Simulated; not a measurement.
# Cu4S6Sn2Rh, PBE: a self-consistent calculation at fixed positions

Program: an electronic-structure code (development build), plane waves with its own PAW datasets. The cell is a crystal's, with a point defect. It was generated, and needn't be a real material.

## Input

Lengths are in Å, energies in eV and positions fractional. Keys for the starting density, mixing and convergence are left out.

```yaml
crystal:
  lattice:
    - [6.73454, -0.136123, -0.047465]
    - [3.485296, -6.087385, 0.114538]
    - [2.284733, 0.105424, -6.203262]
  atoms:
    - { symbol: Cu, position: [0.240503, 0.4964, 0.51111] }
    - { symbol: Cu, position: [0.777499, 0.495179, 0.994107] }
    - { symbol: Cu, position: [0.35954, 0.177492, 0.030987] }
    - { symbol: Cu, position: [0.553316, 0.828887, 0.546472] }
    - { symbol: S, position: [0.744481, 0.171076, 0.906549] }
    - { symbol: S, position: [0.958865, 0.853883, 0.368148] }
    - { symbol: S, position: [0.608106, 0.524622, 0.370934] }
    - { symbol: S, position: [0.121218, 0.478421, 0.892874] }
    - { symbol: S, position: [0.477718, 0.812471, 0.879969] }
    - { symbol: S, position: [0.266687, 0.175355, 0.402917] }
    - { symbol: Sn, position: [0.103015, 0.82577, 0.978072] }
    - { symbol: Sn, position: [0.910682, 0.162813, 0.524134] }
    - { symbol: Rh, position: [0.83456, 0.810528, 0.732021] }
kpoints:
  mp_grid: { grid: [4, 3, 3], shift: [0.0, 0.0, 0.0] }
magnetization:
  spin_polarized: false
scf:
  occupations: { method: fermi_dirac }
  lower_state_search: "off"
hamiltonian:
  pseudopotentials: { kind: paw }
  xc: pbe
basis:
  ecutwfc: 420
```

## Result

- Free energy: -50364.7351 eV per cell, -3874.2104 eV per atom (its zero depends on the PAW datasets)
- Energy extrapolated to zero smearing: -50364.6404 eV per cell
- Valence electrons: 157
- k-points at the start of the run: 19
- Spin: not polarised

Electrons near each atom are the smooth valence density's integral over a sphere (radii in Å: Cu 1.40, S 1.32, Sn 1.40, Rh 1.40). The spheres may overlap, only waves up to 11 Å⁻¹ are summed, and the values aren't ionic charges.

| Atom | Electrons |
|---|---|
| Cu 1 | 18.55 |
| Cu 2 | 18.76 |
| Cu 3 | 18.62 |
| Cu 4 | 18.75 |
| S 5 | 5.44 |
| S 6 | 5.62 |
| S 7 | 5.31 |
| S 8 | 5.61 |
| S 9 | 5.80 |
| S 10 | 5.47 |
| Sn 11 | 12.41 |
| Sn 12 | 12.46 |
| Rh 13 | 16.65 |

Long-wave Fourier components of the smooth valence density, as its integral over the cell times exp(-iG·r), in electrons:

| h k l | d, Å | Re | Im |
|---|---|---|---|
| 0 0 1 | 6.182 | -0.51 | 21.1 |
| 0 1 0 | 6.011 | -2.33 | 12.9 |
| 1 1 0 | 5.705 | -22.4 | 3.65 |
| 1 0 0 | 5.458 | 1.79 | 4.09 |
| 1 1 1 | 4.999 | -12.2 | -17.4 |
| 1 0 1 | 4.982 | -11.0 | 9.38 |
| 0 1 -1 | 4.416 | 16.6 | -17.7 |
| 0 1 1 | 4.210 | -21.0 | -7.35 |
| 1 1 -1 | 3.682 | 2.57 | -2.01 |
| 1 0 -1 | 3.554 | 17.8 | -1.09 |
| 1 2 0 | 3.466 | -4.35 | -0.58 |
| 2 1 1 | 3.320 | 0.47 | -12.3 |
| 1 -1 0 | 3.301 | 11.5 | 1.15 |
| 1 2 1 | 3.243 | 22.4 | 66.1 |

This state isn't known to be the ground state.
